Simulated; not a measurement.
# Sr2Co2O6, a composed functional: a self-consistent calculation at fixed positions

Program: an electronic-structure code (development build), plane waves with its own PAW datasets. The cell is a slab in vacuum. It was generated, and needn't be a real material.

## Input

Lengths are in Å, energies in eV and positions fractional. Keys for the starting density, mixing and convergence are left out.

```yaml
crystal:
  lattice:
    - [3.862206, 0.0, 0.0]
    - [-0.159659, -3.758823, 0.0]
    - [0.0, 0.0, 23.11935919]
  atoms:
    - { symbol: Sr, position: [0.017024, 0.095654, 0.36765725] }
    - { symbol: Sr, position: [0.086711, 0.031351, 0.54522388] }
    - { symbol: Co, position: [0.531074, 0.491163, 0.45958335], spin: 3.0 }
    - { symbol: Co, position: [0.593692, 0.579041, 0.63234275], spin: 3.0 }
    - { symbol: O, position: [0.080556, 0.576662, 0.46149135] }
    - { symbol: O, position: [0.091814, 0.513525, 0.61985193] }
    - { symbol: O, position: [0.514904, 0.52985, 0.3728816] }
    - { symbol: O, position: [0.538638, 0.522708, 0.53340516] }
    - { symbol: O, position: [0.557327, 0.971513, 0.46590357] }
    - { symbol: O, position: [0.592653, 0.02992, 0.62165454] }
kpoints:
  mp_grid: { grid: [5, 5, 1], shift: [0.0, 0.0, 0.0] }
magnetization:
  spin_polarized: true
scf:
  occupations: { method: fermi_dirac, width: 0.0953 }
hamiltonian:
  pseudopotentials: { kind: paw }
  xc: { exchange: r2scan, correlation: pbesol }
efield:
  axis: 3
  dipole_correction: true
basis:
  ecutwfc: 500
```

## Result

- Free energy: -20814.7615 eV per cell, -2081.4762 eV per atom (its zero depends on the PAW datasets)
- Energy extrapolated to zero smearing: -20814.6932 eV per cell
- Valence electrons: 90
- k-points at the start of the run: 13
- Spin: collinear
- Total spin moment of the cell: about 5.2 μB

Electrons near each atom are the smooth valence density's integral over a sphere (radii in Å: Sr 1.40, Co 1.39, O 0.95). The spheres may overlap, only waves up to 11 Å⁻¹ are summed, and the values aren't ionic charges. The spin moments are the program's own, from other spheres that don't overlap.

| Atom | Electrons | Spin moment, μB |
|---|---|---|
| Sr 1 | 8.01 | 0.00 |
| Sr 2 | 8.11 | 0.01 |
| Co 3 | 18.13 | 1.63 |
| Co 4 | 17.02 | 2.07 |
| O 5 | 5.69 | 0.03 |
| O 6 | 5.63 | 0.13 |
| O 7 | 5.64 | 0.05 |
| O 8 | 5.72 | 0.24 |
| O 9 | 5.70 | 0.10 |
| O 10 | 5.69 | 0.30 |

Long-wave Fourier components of the smooth valence density, as its integral over the cell times exp(-iG·r), in electrons:

| h k l | d, Å | Re | Im |
|---|---|---|---|
| 0 0 1 | 23.119 | -74.2 | 6.25 |
| 0 0 2 | 11.560 | 36.6 | -7.20 |
| 0 0 3 | 7.707 | 0.52 | 0.74 |
| 0 0 4 | 5.780 | -17.7 | 10.6 |
| 0 0 5 | 4.624 | 11.0 | -21.0 |
| 1 0 0 | 3.859 | -24.1 | 7.46 |
| 0 0 6 | 3.853 | 7.75 | 25.0 |
| 1 0 1 | 3.806 | 15.8 | -10.2 |
| 1 0 -1 | 3.806 | 24.9 | 0.00 |
| 0 1 0 | 3.759 | -24.5 | 5.68 |
| 0 1 1 | 3.710 | 14.9 | -9.02 |
| 0 1 -1 | 3.710 | 25.6 | 0.10 |
| 1 0 2 | 3.660 | -5.83 | 4.11 |
| 1 0 -2 | 3.660 | -16.8 | -4.89 |

This state isn't known to be the ground state.
